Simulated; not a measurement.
# K3F6Pd, RPBE: a self-consistent calculation at fixed positions

Program: an electronic-structure code (development build), plane waves with its own PAW datasets. The cell is a slab in vacuum. It was generated, and needn't be a real material.

## Input

Lengths are in Å, energies in eV and positions fractional. Keys for the starting density, mixing and convergence are left out.

```yaml
crystal:
  lattice:
    - [6.077454, 0.0, 0.0]
    - [3.000778, -5.279416, 0.0]
    - [0.0, 0.0, 15.883147]
  atoms:
    - { symbol: K, position: [0.692339, 0.705005, 0.18935] }
    - { symbol: F, position: [0.503024, 0.522668, 0.275811] }
    - { symbol: F, position: [0.339271, 0.896246, 0.104432] }
    - { symbol: F, position: [0.879118, 0.901171, 0.099847] }
    - { symbol: F, position: [0.065984, 0.525262, 0.273202] }
    - { symbol: F, position: [0.886374, 0.331716, 0.105532] }
    - { symbol: F, position: [0.510401, 0.070754, 0.276545] }
    - { symbol: Pd, position: [0.036245, 0.048696, 0.036116] }
    - { symbol: K, position: [0.350409, 0.362859, 0.111818] }
    - { symbol: K, position: [0.017721, 0.052447, 0.26958] }
kpoints:
  mp_grid: { grid: [4, 4, 1], shift: [0.5, 0.0, 0.0] }
magnetization:
  spin_polarized: false
scf:
  occupations: { method: fermi_dirac }
  lower_state_search: "off"
hamiltonian:
  pseudopotentials: { kind: paw }
  xc: rpbe
basis:
  ecutwfc: 420
```

## Result

- Free energy: -16467.9822 eV per cell, -1646.7982 eV per atom (its zero depends on the PAW datasets)
- Energy extrapolated to zero smearing: -16467.7384 eV per cell
- Valence electrons: 87
- k-points at the start of the run: 8
- Spin: not polarised

Electrons near each atom are the smooth valence density's integral over a sphere (radii in Å: K 1.40, F 0.96, Pd 1.40). The spheres may overlap, only waves up to 11 Å⁻¹ are summed, and the values aren't ionic charges.

| Atom | Electrons |
|---|---|
| K 1 | 8.04 |
| F 2 | 6.55 |
| F 3 | 6.72 |
| F 4 | 6.72 |
| F 5 | 6.55 |
| F 6 | 6.74 |
| F 7 | 6.55 |
| Pd 8 | 17.64 |
| K 9 | 7.79 |
| K 10 | 7.78 |

Long-wave Fourier components of the smooth valence density, as its integral over the cell times exp(-iG·r), in electrons:

| h k l | d, Å | Re | Im |
|---|---|---|---|
| 0 0 1 | 15.883 | 39.1 | -59.8 |
| 0 0 2 | 7.942 | -11.5 | -32.1 |
| 0 0 3 | 5.294 | 6.13 | -6.84 |
| 1 0 0 | 5.284 | 14.1 | -2.01 |
| 0 1 0 | 5.279 | 14.8 | -4.05 |
| 1 1 0 | 5.251 | 10.4 | -8.95 |
| 1 0 1 | 5.013 | 16.4 | -3.82 |
| 1 0 -1 | 5.013 | 14.9 | -0.24 |
| 0 1 1 | 5.010 | 15.9 | -5.92 |
| 0 1 -1 | 5.010 | 16.0 | -1.42 |
| 1 1 1 | 4.986 | 9.04 | -9.44 |
| 1 1 -1 | 4.986 | 14.3 | -9.47 |
| 1 0 2 | 4.399 | 16.9 | -11.9 |
| 1 0 -2 | 4.399 | 14.1 | 2.81 |

This state isn't known to be the ground state.
